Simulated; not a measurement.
# SbPd3, a composed functional: a self-consistent calculation at fixed positions

Program: an electronic-structure code (development build), plane waves with its own PAW datasets. The cell is a known structure type with other elements put in, then strained and with its atoms displaced. It was generated, and needn't be a real material.

## Input

Lengths are in Å, energies in eV and positions fractional. Keys for the starting density, mixing and convergence are left out.

```yaml
crystal:
  lattice:
    - [3.932644, 0.034633, 0.056109]
    - [0.034633, 3.795609, -0.018239]
    - [0.056109, -0.018239, 4.085452]
  atoms:
    - { symbol: Sb, position: [0.005847, 0.948011, 0.981324] }
    - { symbol: Pd, position: [0.030384, 0.50718, 0.348854], spin: 1.0 }
    - { symbol: Pd, position: [0.417154, 0.996187, 0.524256], spin: 1.0 }
    - { symbol: Pd, position: [0.598651, 0.498073, 0.024051], spin: 1.0 }
kpoints:
  mp_grid: { grid: [3, 3, 3], shift: [0, 0, 0] }
magnetization:
  spin_polarized: true
scf:
  occupations: { method: fermi_dirac, width: 0.057 }
hamiltonian:
  pseudopotentials: { kind: paw }
  xc:
    exchange: pbe
    correlation: pbe
    exx: { coeff: 0.199, omega: 0.243 }
basis:
  ecutwfc: 420
```

## Result

The hybrid ran on the mesh above. Its free energy and density were then corrected to a 5×5×5 mesh, by adding the change that a PBE run showed between the two meshes.

- Free energy: -27410.3702 eV per cell, -6852.5925 eV per atom (its zero depends on the PAW datasets)
- Valence electrons: 69
- k-points at the start of the run: 14
- Spin: collinear
- Total spin moment of the cell: about 0.5 μB

Electrons near each atom are the smooth valence density's integral over a sphere (radii in Å: Sb 1.40, Pd 1.40). The spheres may overlap, only waves up to 11 Å⁻¹ are summed, and the values aren't ionic charges. The spin moments are the program's own, from other spheres that don't overlap.

| Atom | Electrons | Spin moment, μB |
|---|---|---|
| Sb 1 | 13.70 | 0.02 |
| Pd 2 | 18.15 | 0.12 |
| Pd 3 | 17.60 | 0.10 |
| Pd 4 | 17.99 | 0.11 |

Long-wave Fourier components of the smooth valence density, as its integral over the cell times exp(-iG·r), in electrons:

| h k l | d, Å | Re | Im |
|---|---|---|---|
| 0 0 1 | 4.084 | 2.61 | -10.2 |
| 1 0 0 | 3.931 | 0.96 | -1.87 |
| 0 1 0 | 3.795 | -3.76 | 4.17 |
| 1 0 1 | 2.873 | 2.83 | 4.84 |
| 0 1 -1 | 2.793 | -7.65 | -11.3 |
| 1 0 -1 | 2.793 | 2.46 | 20.7 |
| 0 1 1 | 2.767 | -7.46 | 15.1 |
| 1 1 0 | 2.755 | -3.07 | -7.03 |
| 1 -1 0 | 2.706 | -3.79 | -12.8 |
| 1 1 1 | 2.298 | 27.8 | 5.85 |
| 1 -1 1 | 2.284 | 27.4 | 1.52 |
| 1 1 -1 | 2.271 | 24.5 | -5.24 |
| 1 -1 -1 | 2.229 | 24.3 | -9.48 |
| 0 0 2 | 2.042 | 17.9 | 3.98 |

This state isn't known to be the ground state.
